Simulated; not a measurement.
# O6Ti2Co2, r2SCAN: a self-consistent calculation at fixed positions

Program: an electronic-structure code (development build), plane waves with its own PAW datasets. The cell is a slab in vacuum. It was generated, and needn't be a real material. It carries a charge of -1 e.

## Input

Lengths are in Å, energies in eV and positions fractional. Keys for the starting density, mixing and convergence are left out.

```yaml
crystal:
  lattice:
    - [5.560715, 0.0, 0.0]
    - [0.99609, 7.469858, 0.0]
    - [0.0, 0.0, 13.115966]
  atoms:
    - { symbol: O, position: [0.286343, 0.323021, 0.043898] }
    - { symbol: O, position: [0.619637, 0.027687, 0.03297] }
    - { symbol: O, position: [0.923258, 0.69193, 0.053713] }
    - { symbol: O, position: [0.081791, 0.032969, 0.100577] }
    - { symbol: O, position: [0.784628, 0.354305, 0.112056] }
    - { symbol: O, position: [0.492974, 0.650656, 0.088771] }
    - { symbol: Ti, position: [0.765113, 0.62402, 0.164714], spin: 1.0 }
    - { symbol: Ti, position: [0.119255, 0.25307, 0.167567], spin: 1.0 }
    - { symbol: Co, position: [0.135337, 0.780236, 0.166673], spin: 3.0 }
    - { symbol: Co, position: [0.72064, 0.096097, 0.185549], spin: 3.0 }
kpoints:
  mp_grid: { grid: [3, 3, 1], shift: [0.5, 0.0, 0.0] }
magnetization:
  spin_polarized: true
scf:
  occupations: { method: fermi_dirac }
hamiltonian:
  pseudopotentials: { kind: paw }
  xc: r2scan
total_charge: -1
basis:
  ecutwfc: 500
```

## Result

- Free energy: -18672.0501 eV per cell, -1867.2050 eV per atom (its zero depends on the PAW datasets)
- Energy extrapolated to zero smearing: -18671.9943 eV per cell
- Valence electrons: 95
- k-points at the start of the run: 5
- Spin: collinear
- Total spin moment of the cell: about 7.0 μB

Electrons near each atom are the smooth valence density's integral over a sphere (radii in Å: O 0.95, Ti 1.40, Co 1.39). The spheres may overlap, only waves up to 11 Å⁻¹ are summed, and the values aren't ionic charges. The spin moments are the program's own, from other spheres that don't overlap.

| Atom | Electrons | Spin moment, μB |
|---|---|---|
| O 1 | 5.38 | 0.55 |
| O 2 | 5.20 | 1.38 |
| O 3 | 5.57 | 0.16 |
| O 4 | 5.56 | 0.21 |
| O 5 | 5.53 | 0.15 |
| O 6 | 5.54 | 0.08 |
| Ti 7 | 11.69 | -0.12 |
| Ti 8 | 11.14 | -0.24 |
| Co 9 | 16.09 | 2.31 |
| Co 10 | 15.94 | 2.40 |

Long-wave Fourier components of the smooth valence density, as the integral over the cell of the density times exp(-iG·r), in electrons:

| h k l | d, Å | Re | Im |
|---|---|---|---|
| 0 0 1 | 13.116 | 58.5 | -65.0 |
| 0 1 0 | 7.470 | 8.11 | 1.59 |
| 0 0 2 | 6.558 | -8.78 | -67.8 |
| 0 1 1 | 6.491 | 4.14 | -5.58 |
| 0 1 -1 | 6.491 | 1.21 | 8.41 |
| 1 0 0 | 5.512 | 15.6 | 10.1 |
| 1 0 1 | 5.082 | 15.7 | -9.78 |
| 1 0 -1 | 5.082 | -0.99 | 18.5 |
| 0 1 2 | 4.928 | -2.62 | -3.67 |
| 0 1 -2 | 4.928 | -8.79 | 3.56 |
| 1 1 0 | 4.745 | 4.51 | 7.65 |
| 1 1 1 | 4.462 | 3.64 | -4.35 |
| 1 1 -1 | 4.462 | -4.29 | 11.8 |
| 0 0 3 | 4.372 | -40.0 | -21.4 |

This state isn't known to be the ground state.
